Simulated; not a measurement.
# Li2Fe2As2, a composed functional: a self-consistent calculation at fixed positions

Program: an electronic-structure code (development build), plane waves with its own PAW datasets. The cell is a crystal's, with a point defect. It was generated, and needn't be a real material.

## Input

Lengths are in Å, energies in eV and positions fractional. Keys for the starting density, mixing and convergence are left out.

```yaml
crystal:
  lattice:
    - [3.693463, -0.086833, -0.06185]
    - [-0.086833, 3.72708, -0.024157]
    - [-0.103996, -0.040618, 6.668817]
  atoms:
    - { symbol: Li, position: [0.998983, 0.995103, 0.00153] }
    - { symbol: Fe, position: [0.494885, 0.496112, 0.995756] }
    - { symbol: Li, position: [0.485678, 0.995461, 0.756401] }
    - { symbol: Fe, position: [0.988747, 0.498946, 0.241488] }
    - { symbol: As, position: [0.497792, 0.001781, 0.244327] }
    - { symbol: As, position: [0.008874, 0.514464, 0.761883] }
kpoints:
  mp_grid: { grid: [5, 5, 3], shift: [0.5, 0.0, 0.5] }
magnetization:
  spin_polarized: false
scf:
  occupations: { method: methfessel_paxton, width: 0.1038 }
  lower_state_search: "off"
hamiltonian:
  pseudopotentials: { kind: paw }
  xc: { exchange: { rpw86: 0.26, pbe: 0.74 }, correlation: pbe }
basis:
  ecutwfc: 420
```

## Result

- Free energy: -19112.9162 eV per cell, -3185.4860 eV per atom (its zero depends on the PAW datasets)
- Energy extrapolated to zero smearing: -19112.9155 eV per cell
- Valence electrons: 68
- k-points at the start of the run: 38
- Spin: not polarised

Electrons near each atom are the smooth valence density's integral over a sphere (radii in Å: Li 1.40, Fe 1.40, As 1.40). The spheres may overlap, only waves up to 11 Å⁻¹ are summed, and the values aren't ionic charges.

| Atom | Electrons |
|---|---|
| Li 1 | 3.66 |
| Fe 2 | 16.05 |
| Li 3 | 3.07 |
| Fe 4 | 15.57 |
| As 5 | 14.18 |
| As 6 | 14.17 |

Long-wave Fourier components of the smooth valence density, as the integral over the cell of the density times exp(-iG·r), in electrons:

| h k l | d, Å | Re | Im |
|---|---|---|---|
| 0 0 1 | 6.666 | 19.9 | -11.8 |
| 0 1 0 | 3.724 | -21.2 | 0.64 |
| 1 0 0 | 3.689 | 0.07 | -0.47 |
| 0 0 2 | 3.333 | -21.1 | 0.28 |
| 1 0 -1 | 3.273 | -10.5 | -7.32 |
| 0 1 -1 | 3.270 | -9.77 | 7.44 |
| 0 1 1 | 3.232 | -12.1 | -7.70 |
| 1 0 1 | 3.184 | -7.44 | 6.37 |
| 1 -1 0 | 2.685 | -18.4 | -1.32 |
| 1 1 0 | 2.561 | -17.6 | 0.92 |
| 1 0 -2 | 2.514 | -17.0 | -0.31 |
| 1 -1 -1 | 2.502 | 10.7 | -8.75 |
| 0 1 -2 | 2.501 | 0.03 | 0.28 |
| 1 -1 1 | 2.478 | 9.67 | 8.63 |

This state isn't known to be the ground state. Spin polarisation was switched off, and a magnetic state may lie much lower.
